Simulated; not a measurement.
# Bi4As4Br4Tl, r2SCAN: a self-consistent calculation at fixed positions

Program: an electronic-structure code (development build), plane waves with its own PAW datasets. The cell is a crystal's, with a point defect. It was generated, and needn't be a real material.

## Input

Lengths are in Å, energies in eV and positions fractional. Keys for the starting density, mixing and convergence are left out.

```yaml
crystal:
  lattice:
    - [8.699039, 0.000233, 0.003902]
    - [0.000116, 4.357114, 0.000836]
    - [0.004037, 0.001729, 9.004128]
  atoms:
    - { symbol: Bi, position: [0.016046, 0.554722, 0.151483] }
    - { symbol: Bi, position: [0.510623, 0.444192, 0.154668] }
    - { symbol: Bi, position: [0.238835, 0.995141, 0.834734] }
    - { symbol: Bi, position: [0.74082, 0.96564, 0.875228] }
    - { symbol: As, position: [0.008143, 0.006828, 0.99329] }
    - { symbol: As, position: [0.518745, 0.027419, 0.996971] }
    - { symbol: As, position: [0.253458, 0.495124, 0.993169] }
    - { symbol: As, position: [0.753465, 0.514431, 0.986641] }
    - { symbol: Br, position: [0.003417, 0.550685, 0.64857] }
    - { symbol: Br, position: [0.506286, 0.474359, 0.644612] }
    - { symbol: Br, position: [0.255438, 0.005635, 0.358028] }
    - { symbol: Br, position: [0.737371, 0.98464, 0.359738] }
    - { symbol: Tl, position: [0.764745, 0.635021, 0.568002] }
kpoints:
  mp_grid: { grid: [2, 4, 2], shift: [0.0, 0.5, 0.5] }
magnetization:
  spin_polarized: false
scf:
  occupations: { method: fermi_dirac, width: 0.1215 }
  lower_state_search: "off"
hamiltonian:
  pseudopotentials: { kind: paw }
  xc: r2scan
total_charge: 1
basis:
  ecutwfc: 500
```

## Result

- Free energy: -91733.1377 eV per cell, -7056.3952 eV per atom (its zero depends on the PAW datasets)
- Energy extrapolated to zero smearing: -91733.0732 eV per cell
- Valence electrons: 160
- k-points at the start of the run: 8
- Spin: not polarised

Electrons near each atom are the smooth valence density's integral over a sphere (radii in Å: Bi 1.40, As 1.40, Br 1.40, Tl 1.40). The spheres may overlap, only waves up to 11 Å⁻¹ are summed, and the values aren't ionic charges.

| Atom | Electrons |
|---|---|
| Bi 1 | 12.97 |
| Bi 2 | 13.01 |
| Bi 3 | 12.97 |
| Bi 4 | 13.53 |
| As 5 | 14.52 |
| As 6 | 14.74 |
| As 7 | 14.36 |
| As 8 | 14.70 |
| Br 9 | 6.29 |
| Br 10 | 6.10 |
| Br 11 | 5.97 |
| Br 12 | 6.15 |
| Tl 13 | 11.57 |

Long-wave Fourier components of the smooth valence density, as its integral over the cell times exp(-iG·r), in electrons:

| h k l | d, Å | Re | Im |
|---|---|---|---|
| 0 0 1 | 9.004 | 62.4 | 6.74 |
| 1 0 0 | 8.699 | 0.53 | 12.1 |
| 1 0 1 | 6.259 | -3.96 | -4.89 |
| 1 0 -1 | 6.253 | 3.62 | -8.29 |
| 0 0 2 | 4.502 | 38.0 | -2.06 |
| 0 1 0 | 4.357 | -4.68 | 8.59 |
| 2 0 0 | 4.349 | -9.52 | -8.53 |
| 1 0 2 | 4.000 | 4.71 | 10.8 |
| 1 0 -2 | 3.997 | -3.74 | 11.8 |
| 0 1 1 | 3.923 | 0.98 | 8.29 |
| 0 1 -1 | 3.921 | 10.7 | -21.3 |
| 2 0 1 | 3.918 | 5.57 | -29.9 |
| 2 0 -1 | 3.915 | 7.99 | 15.5 |
| 1 1 0 | 3.896 | -9.83 | 5.59 |

This state isn't known to be the ground state.
